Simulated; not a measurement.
# BrYO4Bi2Mn2Ir2, a composed functional: a self-consistent calculation at fixed positions

Program: an electronic-structure code (development build), plane waves with its own PAW datasets. The cell is a stack of two films. It was generated, and needn't be a real material.

## Input

Lengths are in Å, energies in eV and positions fractional. Keys for the starting density, mixing and convergence are left out.

```yaml
crystal:
  lattice:
    - [3.822854, -0.006546, 0.043373]
    - [0.006731, -3.959616, -0.039427]
    - [0.153733, 0.135912, 13.649284]
  atoms:
    - { symbol: Br, position: [0.178661, 0.890402, 0.080122] }
    - { symbol: "Y", position: [0.171824, 0.893855, 0.432084] }
    - { symbol: O, position: [0.177904, 0.395894, 0.326453] }
    - { symbol: O, position: [0.661947, 0.890686, 0.331354] }
    - { symbol: O, position: [0.170799, 0.389352, 0.540954] }
    - { symbol: O, position: [0.668764, 0.899823, 0.543536] }
    - { symbol: Bi, position: [0.673241, 0.404669, 0.241205] }
    - { symbol: Bi, position: [0.66962, 0.399955, 0.629796] }
    - { symbol: Mn, position: [0.152299, 0.347597, 0.78919] }
    - { symbol: Mn, position: [0.147863, 0.853749, 0.928553] }
    - { symbol: Ir, position: [0.649096, 0.849496, 0.788757] }
    - { symbol: Ir, position: [0.650264, 0.352513, 0.928456] }
kpoints:
  mp_grid: { grid: [5, 5, 2], shift: [0.0, 0.0, 0.5] }
magnetization:
  spin_polarized: false
scf:
  occupations: { method: methfessel_paxton, width: 0.2632 }
  lower_state_search: "off"
hamiltonian:
  pseudopotentials: { kind: paw }
  xc:
    exchange: { pbe: { weight: 1.0, kappa: 0.728, mu: 0.2317 } }
    correlation: pbe
basis:
  ecutwfc: 420
```

## Result

- Free energy: -65448.1466 eV per cell, -5454.0122 eV per atom (its zero depends on the PAW datasets)
- Energy extrapolated to zero smearing: -65448.1511 eV per cell
- Valence electrons: 136
- k-points at the start of the run: 25
- Spin: not polarised

Electrons near each atom are the smooth valence density's integral over a sphere (radii in Å: Br 1.40, Y 1.40, O 0.95, Bi 1.40, Mn 1.40, Ir 1.40). The spheres may overlap, only waves up to 11 Å⁻¹ are summed, and the values aren't ionic charges.

| Atom | Electrons |
|---|---|
| Br 1 | 6.31 |
| Y 2 | 8.82 |
| O 3 | 5.67 |
| O 4 | 5.66 |
| O 5 | 5.63 |
| O 6 | 5.63 |
| Bi 7 | 12.68 |
| Bi 8 | 12.78 |
| Mn 9 | 14.43 |
| Mn 10 | 14.86 |
| Ir 11 | 15.87 |
| Ir 12 | 15.75 |

Long-wave Fourier components of the smooth valence density, as its integral over the cell times exp(-iG·r), in electrons:

| h k l | d, Å | Re | Im |
|---|---|---|---|
| 0 0 1 | 13.645 | 5.81 | 25.1 |
| 0 0 2 | 6.822 | -8.29 | 27.8 |
| 0 0 3 | 4.548 | -3.77 | 20.3 |
| 0 1 0 | 3.959 | -7.22 | -4.70 |
| 0 1 -1 | 3.823 | 0.84 | 2.81 |
| 1 0 0 | 3.822 | -5.12 | 7.64 |
| 0 1 1 | 3.782 | 4.16 | 1.01 |
| 1 0 1 | 3.702 | -0.32 | -3.79 |
| 1 0 -1 | 3.659 | 4.01 | -1.76 |
| 0 1 -2 | 3.454 | 19.6 | -0.34 |
| 0 0 4 | 3.411 | 5.66 | -8.34 |
| 0 1 2 | 3.395 | 5.79 | 18.0 |
| 1 0 2 | 3.367 | 17.5 | -7.57 |
| 1 0 -2 | 3.303 | -2.91 | -17.9 |

This state isn't known to be the ground state.
